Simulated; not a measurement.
# Na2C2, PBE0: a self-consistent calculation at fixed positions

Program: an electronic-structure code (development build), plane waves with its own PAW datasets. The cell matches entry 1531708 of the Crystallography Open Database, at 1.010 times its volume per atom.

## Input

Lengths are in Å, energies in eV and positions fractional. Keys for the starting density, mixing and convergence are left out.

```yaml
crystal:
  lattice:
    - [-2.101644, 3.211036, 2.702092]
    - [4.203288, 0.0, 0.0]
    - [2.101644, 3.211036, -2.702092]
  atoms:
    - { symbol: Na, position: [0.2446, 0.0, 0.2446] }
    - { symbol: Na, position: [0.7554, 0.0, 0.7554] }
    - { symbol: C, position: [0.3886, 0.3886, 0.6114] }
    - { symbol: C, position: [0.6114, 0.6114, 0.3886] }
kpoints:
  mp_grid: { grid: [3, 3, 3], shift: [0, 0, 0] }
magnetization:
  spin_polarized: false
scf:
  occupations: { method: fermi_dirac }
hamiltonian:
  pseudopotentials: { kind: paw }
  xc: pbe0
basis:
  ecutwfc: 420
```

## Result

The hybrid ran on the mesh above. Its free energy and density were then corrected to a 4×5×4 mesh, by adding the change that a PBE run showed between the two meshes.

- Free energy: -3474.4152 eV per cell, -868.6038 eV per atom (its zero depends on the PAW datasets)
- Valence electrons: 26
- k-points at the start of the run: 8
- Spin: not polarised

Electrons near each atom are the smooth valence density's integral over a sphere (radii in Å: Na 1.40, C 1.06). The spheres may overlap, only waves up to 11 Å⁻¹ are summed, and the values aren't ionic charges.

| Atom | Electrons |
|---|---|
| Na 1 | 8.28 |
| Na 2 | 8.28 |
| C 3 | 4.33 |
| C 4 | 4.33 |

Long-wave Fourier components of the smooth valence density, as its integral over the cell times exp(-iG·r), in electrons:

| h k l | d, Å | Re | Im |
|---|---|---|---|
| 0 0 1 | 4.135 | -4.25 | 0.00 |
| 1 0 0 | 4.135 | -4.25 | 0.00 |
| 0 1 1 | 3.517 | 6.21 | 0.00 |
| 1 -1 0 | 3.517 | 6.21 | 0.00 |
| 0 1 0 | 3.318 | 9.88 | 0.00 |
| 1 -1 -1 | 3.318 | 9.88 | 0.00 |
| 1 0 1 | 3.211 | -8.41 | 0.00 |
| 1 0 -1 | 2.702 | 13.4 | 0.00 |
| 0 1 2 | 2.307 | -14.2 | 0.00 |
| 1 1 1 | 2.307 | -14.2 | 0.00 |
| 1 -1 1 | 2.307 | -14.2 | 0.00 |
| 2 -1 0 | 2.307 | -14.2 | 0.00 |
| 0 1 -1 | 2.143 | 0.83 | 0.00 |
| 1 1 0 | 2.143 | 0.83 | 0.00 |

This state isn't known to be the ground state.
